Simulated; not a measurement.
# AuCoOs2Cl6, PBE: a self-consistent calculation at fixed positions

Program: an electronic-structure code (development build), plane waves with its own PAW datasets. The cell is a known structure type with other elements put in, then strained and with its atoms displaced. It was generated, and needn't be a real material.

## Input

Lengths are in Å, energies in eV and positions fractional. Keys for the starting density, mixing and convergence are left out.

```yaml
crystal:
  lattice:
    - [0.010967, 6.771222, 0.017555]
    - [6.729198, 0.010967, -0.004458]
    - [3.373408, 3.377999, -5.014545]
  atoms:
    - { symbol: Au, position: [0.011147, 0.011346, 0.962895] }
    - { symbol: Co, position: [0.501665, 0.510486, 0.997118] }
    - { symbol: Os, position: [0.757408, 0.262437, 0.503671] }
    - { symbol: Os, position: [0.252618, 0.749642, 0.507481] }
    - { symbol: Cl, position: [0.298927, 0.28048, 0.432955] }
    - { symbol: Cl, position: [0.730684, 0.693592, 0.579173] }
    - { symbol: Cl, position: [0.204989, 0.22417, 0.992526] }
    - { symbol: Cl, position: [0.225806, 0.795533, 0.990364] }
    - { symbol: Cl, position: [0.767795, 0.784937, 0.002209] }
    - { symbol: Cl, position: [0.78856, 0.220859, 0.979387] }
kpoints:
  mp_grid: { grid: [3, 3, 4], shift: [0.0, 0.5, 0.5] }
magnetization:
  spin_polarized: false
scf:
  occupations: { method: fermi_dirac }
  lower_state_search: "off"
hamiltonian:
  pseudopotentials: { kind: paw }
  xc: pbe
basis:
  ecutwfc: 420
```

## Result

- Free energy: -47503.1902 eV per cell, -4750.3190 eV per atom (its zero depends on the PAW datasets)
- Energy extrapolated to zero smearing: -47502.6359 eV per cell
- Valence electrons: 110
- k-points at the start of the run: 18
- Spin: not polarised

Electrons near each atom are the smooth valence density's integral over a sphere (radii in Å: Au 1.40, Co 1.39, Os 1.40, Cl 1.28). The spheres may overlap, only waves up to 11 Å⁻¹ are summed, and the values aren't ionic charges.

| Atom | Electrons |
|---|---|
| Au 1 | 19.05 |
| Co 2 | 16.53 |
| Os 3 | 14.08 |
| Os 4 | 14.08 |
| Cl 5 | 6.21 |
| Cl 6 | 6.21 |
| Cl 7 | 6.43 |
| Cl 8 | 6.49 |
| Cl 9 | 6.48 |
| Cl 10 | 6.49 |

Long-wave Fourier components of the smooth valence density, as its integral over the cell times exp(-iG·r), in electrons:

| h k l | d, Å | Re | Im |
|---|---|---|---|
| 1 0 0 | 5.628 | 3.26 | -0.67 |
| 1 0 1 | 5.601 | 2.21 | 3.22 |
| 0 1 1 | 5.594 | 4.82 | 3.27 |
| 0 1 0 | 5.587 | 1.50 | -0.55 |
| 0 0 1 | 5.021 | 16.6 | 6.35 |
| 1 1 1 | 4.781 | 16.7 | 1.88 |
| 1 -1 0 | 4.765 | 16.4 | -0.03 |
| 1 1 0 | 3.467 | 39.8 | -5.41 |
| 1 -1 -1 | 3.464 | 39.6 | 0.88 |
| 1 1 2 | 3.458 | 39.1 | 1.47 |
| 1 -1 1 | 3.449 | 39.8 | 5.19 |
| 2 0 1 | 3.386 | 39.0 | -4.01 |
| 0 2 1 | 3.365 | 39.1 | -1.25 |
| 1 0 -1 | 3.007 | 5.17 | -3.42 |

This state isn't known to be the ground state.
